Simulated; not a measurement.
# LaGe2Cd2, PBE: a self-consistent calculation at fixed positions

Program: an electronic-structure code (development build), plane waves with its own PAW datasets. The cell is a known structure type with other elements put in, at an estimated volume. It was generated, and needn't be a real material.

## Input

Lengths are in Å, energies in eV and positions fractional. Keys for the starting density, mixing and convergence are left out.

```yaml
crystal:
  lattice:
    - [0.0, 4.603087, 0.0]
    - [4.603087, 0.0, 0.0]
    - [2.301544, 2.301544, -5.869946]
  atoms:
    - { symbol: La, position: [0.0, 0.0, 0.0] }
    - { symbol: Ge, position: [0.391, 0.391, 0.218] }
    - { symbol: Ge, position: [0.609, 0.609, 0.782] }
    - { symbol: Cd, position: [0.75, 0.25, 0.5] }
    - { symbol: Cd, position: [0.25, 0.75, 0.5] }
kpoints:
  mp_grid: { grid: [4, 4, 3], shift: [0.5, 0.5, 0.5] }
magnetization:
  spin_polarized: false
scf:
  occupations: { method: fermi_dirac, width: 0.017 }
  lower_state_search: "off"
hamiltonian:
  pseudopotentials: { kind: paw }
  xc: pbe
basis:
  ecutwfc: 420
```

## Result

- Free energy: -31350.8013 eV per cell, -6270.1603 eV per atom (its zero depends on the PAW datasets)
- Energy extrapolated to zero smearing: -31350.7992 eV per cell
- Valence electrons: 79
- k-points at the start of the run: 16
- Spin: not polarised

Electrons near each atom are the smooth valence density's integral over a sphere (radii in Å: La 1.40, Ge 1.40, Cd 1.40). The spheres may overlap, only waves up to 11 Å⁻¹ are summed, and the values aren't ionic charges.

| Atom | Electrons |
|---|---|
| La 1 | 8.09 |
| Ge 2 | 12.87 |
| Ge 3 | 12.87 |
| Cd 4 | 18.73 |
| Cd 5 | 18.73 |

Long-wave Fourier components of the smooth valence density, as its integral over the cell times exp(-iG·r), in electrons:

| h k l | d, Å | Re | Im |
|---|---|---|---|
| 0 0 1 | 5.870 | -22.5 | 0.00 |
| 0 1 0 | 4.285 | -11.4 | 0.00 |
| 1 0 0 | 4.285 | -11.4 | 0.00 |
| 1 0 1 | 4.285 | -11.4 | 0.00 |
| 0 1 1 | 4.285 | -11.4 | 0.00 |
| 1 -1 0 | 3.255 | -3.68 | 0.00 |
| 1 1 1 | 3.255 | -3.68 | 0.00 |
| 0 1 2 | 2.982 | 12.9 | 0.00 |
| 0 1 -1 | 2.982 | 12.9 | 0.00 |
| 1 0 2 | 2.982 | 12.9 | 0.00 |
| 1 0 -1 | 2.982 | 12.9 | 0.00 |
| 0 0 2 | 2.935 | 12.6 | 0.00 |
| 1 1 0 | 2.846 | 33.2 | 0.00 |
| 1 1 2 | 2.846 | 33.2 | 0.00 |

This state isn't known to be the ground state.
